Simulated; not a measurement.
# C2Br6, a composed functional: a self-consistent calculation at fixed positions

Program: an electronic-structure code (development build), plane waves with its own PAW datasets. The system is an isolated atom, molecule or cluster in a periodic box.

## Input

Lengths are in Å, energies in eV and positions fractional. Keys for the starting density, mixing and convergence are left out.

```yaml
crystal:
  lattice:
    - [12.313592, 0.0, 0.0]
    - [0.0, 11.733526, 0.0]
    - [0.0, 0.0, 12.381651]
  atoms:
    - { symbol: C, position: [0.53215755, 0.508053624, 0.544846066] }
    - { symbol: C, position: [0.465194285, 0.494630319, 0.44521689] }
    - { symbol: Br, position: [0.667555715, 0.592746862, 0.517936822] }
    - { symbol: Br, position: [0.581369086, 0.348879222, 0.594873476] }
    - { symbol: Br, position: [0.457024831, 0.577859682, 0.669383081] }
    - { symbol: Br, position: [0.539830313, 0.428982295, 0.330616919] }
    - { symbol: Br, position: [0.332444285, 0.406876653, 0.464703308] }
    - { symbol: Br, position: [0.421299127, 0.651120778, 0.400598469] }
kpoints:
  mp_grid: { grid: [1, 1, 1], shift: [0.0, 0.0, 0.0] }
magnetization:
  spin_polarized: false
scf:
  occupations: { method: fixed }
  lower_state_search: "off"
hamiltonian:
  pseudopotentials: { kind: paw }
  xc: { exchange: r2scan, correlation: pbesol }
basis:
  ecutwfc: 500
```

## Result

- Free energy: -17297.2672 eV per cell, -2162.1584 eV per atom (its zero depends on the PAW datasets)
- Valence electrons: 50
- k-points at the start of the run: 1
- Spin: not polarised

Electrons near each atom are the smooth valence density's integral over a sphere (radii in Å: C 1.06, Br 1.40). The spheres may overlap, only waves up to 11 Å⁻¹ are summed, and the values aren't ionic charges.

| Atom | Electrons |
|---|---|
| C 1 | 3.98 |
| C 2 | 4.15 |
| Br 3 | 6.17 |
| Br 4 | 6.10 |
| Br 5 | 6.15 |
| Br 6 | 6.31 |
| Br 7 | 6.19 |
| Br 8 | 6.17 |

Long-wave Fourier components of the smooth valence density, as its integral over the cell times exp(-iG·r), in electrons:

| h k l | d, Å | Re | Im |
|---|---|---|---|
| 0 0 1 | 12.382 | -37.7 | -1.06 |
| 1 0 0 | 12.314 | -38.5 | -0.09 |
| 0 1 0 | 11.733 | -38.1 | 0.30 |
| 1 0 1 | 8.731 | 25.0 | 0.59 |
| 1 0 -1 | 8.731 | 30.9 | -0.84 |
| 0 1 1 | 8.517 | 28.3 | 0.81 |
| 0 1 -1 | 8.517 | 28.9 | -1.09 |
| 1 1 0 | 8.495 | 29.7 | -0.23 |
| 1 -1 0 | 8.495 | 29.2 | 0.39 |
| 1 1 1 | 7.005 | -18.4 | -0.06 |
| 1 1 -1 | 7.005 | -21.9 | 0.49 |
| 1 -1 1 | 7.005 | -21.1 | -1.11 |
| 1 -1 -1 | 7.005 | -23.5 | 0.97 |
| 0 0 2 | 6.191 | 13.9 | 1.58 |

This state isn't known to be the ground state.
